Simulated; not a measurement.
# Ce4Au4Sn4, PBEsol: a self-consistent calculation at fixed positions

Program: an electronic-structure code (development build), plane waves with its own PAW datasets. The cell is a known structure type with other elements put in, then strained and with its atoms displaced. It was generated, and needn't be a real material.

## Input

Lengths are in Å, energies in eV and positions fractional. Keys for the starting density, mixing and convergence are left out.

```yaml
crystal:
  lattice:
    - [7.760249, 0.074235, -0.104905]
    - [0.078464, 8.146049, 0.100244]
    - [-0.065493, 0.05921, 4.814687]
  atoms:
    - { symbol: Ce, position: [0.491219, 0.199168, 0.744782] }
    - { symbol: Ce, position: [0.512974, 0.797347, 0.251089] }
    - { symbol: Ce, position: [0.007125, 0.709796, 0.234487] }
    - { symbol: Ce, position: [0.995076, 0.301862, 0.741184] }
    - { symbol: Au, position: [0.70535, 0.582737, 0.758363] }
    - { symbol: Au, position: [0.294624, 0.415141, 0.242892] }
    - { symbol: Au, position: [0.799892, 0.082181, 0.252833] }
    - { symbol: Au, position: [0.195554, 0.906969, 0.747484] }
    - { symbol: Sn, position: [0.81543, 0.912284, 0.748698] }
    - { symbol: Sn, position: [0.19413, 0.084736, 0.246868] }
    - { symbol: Sn, position: [0.686209, 0.407898, 0.256141] }
    - { symbol: Sn, position: [0.315932, 0.59307, 0.752482] }
kpoints:
  mp_grid: { grid: [3, 3, 4], shift: [0.0, 0.0, 0.5] }
magnetization:
  spin_polarized: false
scf:
  occupations: { method: fermi_dirac }
  lower_state_search: "off"
hamiltonian:
  pseudopotentials: { kind: paw }
  xc: pbesol
basis:
  ecutwfc: 420
```

## Result

- Free energy: -101774.9501 eV per cell, -8481.2458 eV per atom (its zero depends on the PAW datasets)
- Energy extrapolated to zero smearing: -101774.3674 eV per cell
- Valence electrons: 180
- k-points at the start of the run: 18
- Spin: not polarised

Electrons near each atom are the smooth valence density's integral over a sphere (radii in Å: Ce 1.40, Au 1.40, Sn 1.40). The spheres may overlap, only waves up to 11 Å⁻¹ are summed, and the values aren't ionic charges.

| Atom | Electrons |
|---|---|
| Ce 1 | 9.26 |
| Ce 2 | 9.27 |
| Ce 3 | 9.28 |
| Ce 4 | 9.26 |
| Au 5 | 17.88 |
| Au 6 | 17.87 |
| Au 7 | 17.90 |
| Au 8 | 17.91 |
| Sn 9 | 12.38 |
| Sn 10 | 12.35 |
| Sn 11 | 12.35 |
| Sn 12 | 12.36 |

Long-wave Fourier components of the smooth valence density, as the integral over the cell of the density times exp(-iG·r), in electrons:

| h k l | d, Å | Re | Im |
|---|---|---|---|
| 0 1 0 | 8.143 | 0.48 | 1.38 |
| 1 0 0 | 7.757 | 0.99 | 0.07 |
| 1 1 0 | 5.673 | 22.2 | 1.27 |
| 1 -1 0 | 5.562 | 21.2 | -0.81 |
| 0 0 1 | 4.812 | 0.88 | 0.00 |
| 0 1 1 | 4.189 | -26.8 | 0.38 |
| 1 0 -1 | 4.141 | 0.36 | -1.59 |
| 0 1 -1 | 4.098 | 23.9 | 2.45 |
| 0 2 0 | 4.072 | 22.3 | 1.82 |
| 1 0 1 | 4.040 | -0.01 | 0.12 |
| 2 0 0 | 3.878 | -48.2 | -0.12 |
| 1 -1 -1 | 3.707 | -14.4 | 0.26 |
| 1 1 -1 | 3.675 | -15.8 | -0.39 |
| 1 1 1 | 3.665 | 14.1 | 1.68 |

This state isn't known to be the ground state. Spin polarisation was switched off, and a magnetic state may lie much lower.
